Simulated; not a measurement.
# Sn2In2Sr3, r2SCAN: a self-consistent calculation at fixed positions

Program: an electronic-structure code (development build), plane waves with its own PAW datasets. The cell is a known structure type with other elements put in, then strained and with its atoms displaced. It was generated, and needn't be a real material.

## Input

Lengths are in Å, energies in eV and positions fractional. Keys for the starting density, mixing and convergence are left out.

```yaml
crystal:
  lattice:
    - [0.015924, -0.069794, 5.146213]
    - [4.722946, 0.012547, 0.014382]
    - [2.381323, 10.319468, -2.705637]
  atoms:
    - { symbol: Sn, position: [0.355721, 0.633404, 0.723669] }
    - { symbol: Sn, position: [0.651943, 0.347874, 0.282676] }
    - { symbol: In, position: [0.427954, 0.070608, 0.869607] }
    - { symbol: In, position: [0.58416, 0.924459, 0.129199] }
    - { symbol: Sr, position: [0.987305, 0.523787, 0.005237] }
    - { symbol: Sr, position: [0.196956, 0.793923, 0.375823] }
    - { symbol: Sr, position: [0.820211, 0.194581, 0.622309] }
kpoints:
  mp_grid: { grid: [4, 4, 2], shift: [0.0, 0.5, 0.0] }
magnetization:
  spin_polarized: false
scf:
  occupations: { method: fermi_dirac }
  lower_state_search: "off"
hamiltonian:
  pseudopotentials: { kind: paw }
  xc: r2scan
basis:
  ecutwfc: 500
```

## Result

- Free energy: -33970.8747 eV per cell, -4852.9821 eV per atom (its zero depends on the PAW datasets)
- Energy extrapolated to zero smearing: -33970.8389 eV per cell
- Valence electrons: 84
- k-points at the start of the run: 16
- Spin: not polarised

Electrons near each atom are the smooth valence density's integral over a sphere (radii in Å: Sn 1.40, In 1.40, Sr 1.40). The spheres may overlap, only waves up to 11 Å⁻¹ are summed, and the values aren't ionic charges.

| Atom | Electrons |
|---|---|
| Sn 1 | 12.31 |
| Sn 2 | 12.30 |
| In 3 | 11.58 |
| In 4 | 11.57 |
| Sr 5 | 7.95 |
| Sr 6 | 7.96 |
| Sr 7 | 7.96 |

Long-wave Fourier components of the smooth valence density, as its integral over the cell times exp(-iG·r), in electrons:

| h k l | d, Å | Re | Im |
|---|---|---|---|
| 0 0 1 | 10.275 | 8.09 | -0.22 |
| 0 0 2 | 5.138 | -15.2 | 0.37 |
| 1 0 -1 | 5.023 | -22.7 | 1.38 |
| 1 0 0 | 4.959 | -19.4 | 1.30 |
| 0 1 1 | 4.608 | 4.05 | 1.28 |
| 0 1 0 | 4.597 | 1.99 | 0.64 |
| 1 0 -2 | 4.168 | 4.31 | 2.31 |
| 1 0 1 | 4.061 | 8.26 | 0.20 |
| 0 1 2 | 3.898 | 7.68 | 1.22 |
| 0 1 -1 | 3.878 | 6.80 | 1.84 |
| 1 1 0 | 3.490 | 6.80 | 1.20 |
| 1 -1 -1 | 3.468 | 6.99 | -2.58 |
| 0 0 3 | 3.425 | 9.39 | -1.13 |
| 1 1 -1 | 3.319 | -27.4 | 0.53 |

This state isn't known to be the ground state.
